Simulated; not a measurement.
# O2, PBE: a self-consistent calculation at fixed positions

Program: an electronic-structure code (development build), plane waves with its own PAW datasets. The system is an isolated atom, molecule or cluster in a periodic box.

## Input

Lengths are in Å, energies in eV and positions fractional. Keys for the starting density, mixing and convergence are left out.

```yaml
crystal:
  lattice:
    - [7.484294, 0.0, 0.0]
    - [0.0, 10.792058, 0.0]
    - [0.0, 0.0, 8.124776]
  atoms:
    - { symbol: O, position: [0.940038, 0.241974, 0.1277] }
    - { symbol: O, position: [0.989792, 0.340585, 0.127472] }
kpoints:
  mp_grid: { grid: [1, 1, 1], shift: [0.0, 0.0, 0.0] }
magnetization:
  spin_polarized: false
scf:
  occupations: { method: fermi_dirac }
  lower_state_search: "off"
hamiltonian:
  pseudopotentials: { kind: paw }
  xc: pbe
basis:
  ecutwfc: 420
```

## Result

- Free energy: -1128.7158 eV per cell, -564.3579 eV per atom (its zero depends on the PAW datasets)
- Energy extrapolated to zero smearing: -1128.5772 eV per cell
- Valence electrons: 12
- k-points at the start of the run: 1
- Spin: not polarised

Electrons near each atom are the smooth valence density's integral over a sphere (radii in Å: O 0.95). The spheres may overlap, only waves up to 11 Å⁻¹ are summed, and the values aren't ionic charges.

| Atom | Electrons |
|---|---|
| O 1 | 6.19 |
| O 2 | 6.19 |

Long-wave Fourier components of the smooth valence density, as its integral over the cell times exp(-iG·r), in electrons:

| h k l | d, Å | Re | Im |
|---|---|---|---|
| 0 1 0 | 10.792 | -2.84 | -10.7 |
| 0 0 1 | 8.125 | 7.93 | -8.19 |
| 1 0 0 | 7.484 | 10.9 | 2.44 |
| 0 1 1 | 6.491 | -9.20 | -5.14 |
| 0 1 -1 | 6.491 | 5.43 | -9.02 |
| 1 1 0 | 6.150 | -0.38 | -9.75 |
| 1 -1 0 | 6.150 | -5.01 | 9.63 |
| 1 0 1 | 5.505 | 8.88 | -5.83 |
| 1 0 -1 | 5.505 | 5.54 | 9.06 |
| 0 2 0 | 5.396 | -7.49 | 4.27 |
| 1 1 1 | 4.904 | -6.93 | -6.21 |
| 1 1 -1 | 4.904 | 6.42 | -6.72 |
| 1 -1 1 | 4.904 | 3.27 | 9.81 |
| 1 -1 -1 | 4.904 | -9.91 | 2.95 |

This state isn't known to be the ground state.
